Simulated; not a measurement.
# Cl2Sr4O6Ag2, PBE: a self-consistent calculation at fixed positions

Program: an electronic-structure code (development build), plane waves with its own PAW datasets. The cell is a known structure type with other elements put in, then strained and with its atoms displaced. It was generated, and needn't be a real material.

## Input

Lengths are in Å, energies in eV and positions fractional. Keys for the starting density, mixing and convergence are left out.

```yaml
crystal:
  lattice:
    - [4.023008, -0.001788, -0.023599]
    - [-0.001788, 3.970517, -0.014402]
    - [-0.08599, -0.052477, 14.617391]
  atoms:
    - { symbol: Cl, position: [0.705793, 0.743125, 0.428903] }
    - { symbol: Cl, position: [0.248881, 0.284957, 0.576891] }
    - { symbol: Sr, position: [0.226858, 0.275812, 0.337593] }
    - { symbol: Sr, position: [0.737266, 0.741038, 0.636376] }
    - { symbol: O, position: [0.738472, 0.234622, 0.225691] }
    - { symbol: O, position: [0.200145, 0.755701, 0.242872] }
    - { symbol: O, position: [0.288119, 0.711988, 0.753861] }
    - { symbol: O, position: [0.751535, 0.25156, 0.773082] }
    - { symbol: Sr, position: [0.228808, 0.288966, 0.095485] }
    - { symbol: Sr, position: [0.778088, 0.75164, 0.909844] }
    - { symbol: Ag, position: [0.76355, 0.718704, 0.213464] }
    - { symbol: Ag, position: [0.30809, 0.219633, 0.786727] }
    - { symbol: O, position: [0.755401, 0.760087, 0.07806] }
    - { symbol: O, position: [0.297461, 0.250741, 0.926374] }
kpoints:
  mp_grid: { grid: [5, 5, 2], shift: [0.5, 0.0, 0.0] }
magnetization:
  spin_polarized: false
scf:
  occupations: { method: fermi_dirac }
  lower_state_search: "off"
hamiltonian:
  pseudopotentials: { kind: paw }
  xc: pbe
total_charge: 1
basis:
  ecutwfc: 420
```

## Result

- Free energy: -34936.8695 eV per cell, -2495.4907 eV per atom (its zero depends on the PAW datasets)
- Energy extrapolated to zero smearing: -34936.7522 eV per cell
- Valence electrons: 127
- k-points at the start of the run: 26
- Spin: not polarised

Electrons near each atom are the smooth valence density's integral over a sphere (radii in Å: Cl 1.28, Sr 1.40, O 0.95, Ag 1.40). The spheres may overlap, only waves up to 11 Å⁻¹ are summed, and the values aren't ionic charges.

| Atom | Electrons |
|---|---|
| Cl 1 | 6.21 |
| Cl 2 | 6.24 |
| Sr 3 | 8.09 |
| Sr 4 | 8.03 |
| O 5 | 5.67 |
| O 6 | 5.72 |
| O 7 | 5.58 |
| O 8 | 5.67 |
| Sr 9 | 8.02 |
| Sr 10 | 8.00 |
| Ag 11 | 18.88 |
| Ag 12 | 18.69 |
| O 13 | 5.58 |
| O 14 | 5.55 |

Long-wave Fourier components of the smooth valence density, as its integral over the cell times exp(-iG·r), in electrons:

| h k l | d, Å | Re | Im |
|---|---|---|---|
| 0 0 1 | 14.616 | 13.7 | -1.10 |
| 0 0 2 | 7.308 | -38.0 | -1.76 |
| 0 0 3 | 4.872 | -15.9 | 3.33 |
| 1 0 0 | 4.023 | -4.31 | 1.37 |
| 0 1 0 | 3.970 | -4.40 | 0.22 |
| 1 0 -1 | 3.890 | -19.5 | 10.6 |
| 1 0 1 | 3.867 | 20.3 | -8.84 |
| 0 1 -1 | 3.839 | -19.5 | -6.36 |
| 0 1 1 | 3.825 | 21.4 | 2.31 |
| 0 0 4 | 3.654 | 12.6 | -1.59 |
| 1 0 -2 | 3.542 | -11.0 | 5.03 |
| 1 0 2 | 3.507 | 15.2 | -2.35 |
| 0 1 -2 | 3.499 | -13.5 | -1.45 |
| 0 1 2 | 3.478 | 13.8 | 5.11 |

This state isn't known to be the ground state.
